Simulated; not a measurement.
# I2Cl6Nb4Te8Ga, r2SCAN: a self-consistent calculation at fixed positions

Program: an electronic-structure code (development build), plane waves with its own PAW datasets. The cell is a stack of two films. It was generated, and needn't be a real material.

## Input

Lengths are in Å, energies in eV and positions fractional. Keys for the starting density, mixing and convergence are left out.

```yaml
crystal:
  lattice:
    - [7.924923, 0.012681, -0.006095]
    - [-3.152948, -6.597588, 0.010703]
    - [-0.008603, -0.014113, 11.216272]
  atoms:
    - { symbol: I, position: [0.466519, 0.764643, 0.202417] }
    - { symbol: I, position: [0.093675, 0.274178, 0.319312] }
    - { symbol: Cl, position: [0.415723, 0.26349, 0.334201] }
    - { symbol: Cl, position: [0.158103, 0.774167, 0.161024] }
    - { symbol: Cl, position: [0.763023, 0.746958, 0.217581] }
    - { symbol: Cl, position: [0.816122, 0.285809, 0.284462] }
    - { symbol: Cl, position: [0.552826, 0.310133, 0.036966] }
    - { symbol: Cl, position: [0.136104, 0.274533, 0.091064] }
    - { symbol: Nb, position: [0.656276, 0.019214, 0.478142] }
    - { symbol: Nb, position: [0.069917, 0.024844, 0.492302] }
    - { symbol: Nb, position: [0.069789, 0.435775, 0.490546] }
    - { symbol: Nb, position: [0.948234, 0.183303, 0.701225] }
    - { symbol: Te, position: [0.285939, 0.34414, 0.60916] }
    - { symbol: Te, position: [0.769144, 0.339516, 0.61474] }
    - { symbol: Te, position: [0.783996, 0.822177, 0.622397] }
    - { symbol: Te, position: [0.611499, 0.482884, 0.858043] }
    - { symbol: Te, position: [0.619628, 0.011282, 0.871567] }
    - { symbol: Te, position: [0.080288, 0.024251, 0.887289] }
    - { symbol: Te, position: [0.068672, 0.470006, 0.884967] }
    - { symbol: Te, position: [0.271814, 0.839829, 0.602692] }
    - { symbol: Ga, position: [0.260336, 0.832977, 0.818294] }
kpoints:
  mp_grid: { grid: [3, 3, 2], shift: [0.5, 0.0, 0.5] }
magnetization:
  spin_polarized: false
scf:
  occupations: { method: fermi_dirac }
  lower_state_search: "off"
hamiltonian:
  pseudopotentials: { kind: paw }
  xc: r2scan
basis:
  ecutwfc: 500
```

## Result

- Free energy: -99558.3321 eV per cell, -4740.8730 eV per atom (its zero depends on the PAW datasets)
- Energy extrapolated to zero smearing: -99558.1312 eV per cell
- Valence electrons: 269
- k-points at the start of the run: 9
- Spin: not polarised

Electrons near each atom are the smooth valence density's integral over a sphere (radii in Å: I 1.40, Cl 1.28, Nb 1.40, Te 1.40, Ga 1.40). The spheres may overlap, only waves up to 11 Å⁻¹ are summed, and the values aren't ionic charges.

| Atom | Electrons |
|---|---|
| I 1 | 15.03 |
| I 2 | 15.53 |
| Cl 3 | 6.18 |
| Cl 4 | 6.18 |
| Cl 5 | 6.20 |
| Cl 6 | 6.30 |
| Cl 7 | 6.23 |
| Cl 8 | 6.21 |
| Nb 9 | 11.15 |
| Nb 10 | 11.54 |
| Nb 11 | 11.88 |
| Nb 12 | 11.82 |
| Te 13 | 14.46 |
| Te 14 | 14.52 |
| Te 15 | 14.43 |
| Te 16 | 13.96 |
| Te 17 | 14.05 |
| Te 18 | 14.12 |
| Te 19 | 14.09 |
| Te 20 | 14.29 |
| Ga 21 | 12.30 |

Long-wave Fourier components of the smooth valence density, as its integral over the cell times exp(-iG·r), in electrons:

| h k l | d, Å | Re | Im |
|---|---|---|---|
| 0 0 1 | 11.216 | -28.1 | 42.8 |
| 1 0 0 | 7.145 | 25.0 | -13.1 |
| 0 1 0 | 6.593 | 15.6 | -25.1 |
| 1 -1 0 | 6.425 | -6.34 | 35.7 |
| 1 0 -1 | 6.027 | -11.9 | -12.4 |
| 1 0 1 | 6.025 | -26.3 | 8.44 |
| 0 1 1 | 5.690 | -7.51 | 26.2 |
| 0 1 -1 | 5.677 | -8.75 | 8.33 |
| 0 0 2 | 5.608 | -5.48 | 2.22 |
| 1 -1 -1 | 5.581 | -19.1 | -8.47 |
| 1 -1 1 | 5.568 | 12.5 | -24.8 |
| 1 0 -2 | 4.412 | 5.50 | -9.10 |
| 1 0 2 | 4.411 | 12.9 | 5.02 |
| 0 1 2 | 4.277 | 22.9 | -10.6 |

This state isn't known to be the ground state.
